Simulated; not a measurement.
# Cu2Sc2O4, PBE: a self-consistent calculation at fixed positions

Program: an electronic-structure code (development build), plane waves with its own PAW datasets. The cell is a known structure type with other elements put in, then strained and with its atoms displaced. It was generated, and needn't be a real material.

## Input

Lengths are in Å, energies in eV and positions fractional. Keys for the starting density, mixing and convergence are left out.

```yaml
crystal:
  lattice:
    - [1.589372, 2.675235, 0.056907]
    - [-1.459116, 2.600032, -0.02235]
    - [0.30365, 0.076438, 11.367963]
  atoms:
    - { symbol: Cu, position: [0.318704, 0.365027, 0.250675] }
    - { symbol: Cu, position: [0.661385, 0.65515, 0.746479] }
    - { symbol: Sc, position: [0.94038, 0.014208, 0.005515] }
    - { symbol: Sc, position: [0.976857, 0.057842, 0.486437] }
    - { symbol: O, position: [0.290717, 0.369821, 0.087626] }
    - { symbol: O, position: [0.661987, 0.709778, 0.580335] }
    - { symbol: O, position: [0.356727, 0.329601, 0.422046] }
    - { symbol: O, position: [0.673459, 0.713303, 0.916229] }
kpoints:
  mp_grid: { grid: [7, 7, 2], shift: [0.0, 0.0, 0.5] }
magnetization:
  spin_polarized: false
scf:
  occupations: { method: fermi_dirac }
  lower_state_search: "off"
hamiltonian:
  pseudopotentials: { kind: paw }
  xc: pbe
basis:
  ecutwfc: 420
```

## Result

- Free energy: -19798.1759 eV per cell, -2474.7720 eV per atom (its zero depends on the PAW datasets)
- Energy extrapolated to zero smearing: -19798.1756 eV per cell
- Valence electrons: 84
- k-points at the start of the run: 49
- Spin: not polarised

Electrons near each atom are the smooth valence density's integral over a sphere (radii in Å: Cu 1.40, Sc 1.40, O 0.95). The spheres may overlap, only waves up to 11 Å⁻¹ are summed, and the values aren't ionic charges.

| Atom | Electrons |
|---|---|
| Cu 1 | 18.76 |
| Cu 2 | 18.66 |
| Sc 3 | 10.93 |
| Sc 4 | 11.09 |
| O 5 | 5.86 |
| O 6 | 5.80 |
| O 7 | 5.92 |
| O 8 | 5.83 |

Long-wave Fourier components of the smooth valence density, as its integral over the cell times exp(-iG·r), in electrons:

| h k l | d, Å | Re | Im |
|---|---|---|---|
| 0 0 1 | 11.356 | -0.71 | -1.25 |
| 0 0 2 | 5.678 | -5.36 | 0.02 |
| 0 0 3 | 3.785 | 0.20 | -2.58 |
| 0 0 4 | 2.839 | 31.9 | 2.54 |
| 1 0 0 | 2.692 | -9.76 | 2.07 |
| 1 0 1 | 2.651 | -29.5 | -1.81 |
| 1 1 0 | 2.635 | -9.88 | 2.03 |
| 1 0 -1 | 2.590 | 32.1 | 2.96 |
| 0 1 0 | 2.581 | -12.4 | -0.08 |
| 1 1 1 | 2.573 | 30.2 | 1.17 |
| 1 1 -1 | 2.561 | -31.3 | 4.53 |
| 0 1 -1 | 2.538 | 28.2 | -0.26 |
| 0 1 1 | 2.496 | -27.9 | 3.89 |
| 1 0 2 | 2.483 | 18.4 | 3.42 |

This state isn't known to be the ground state.
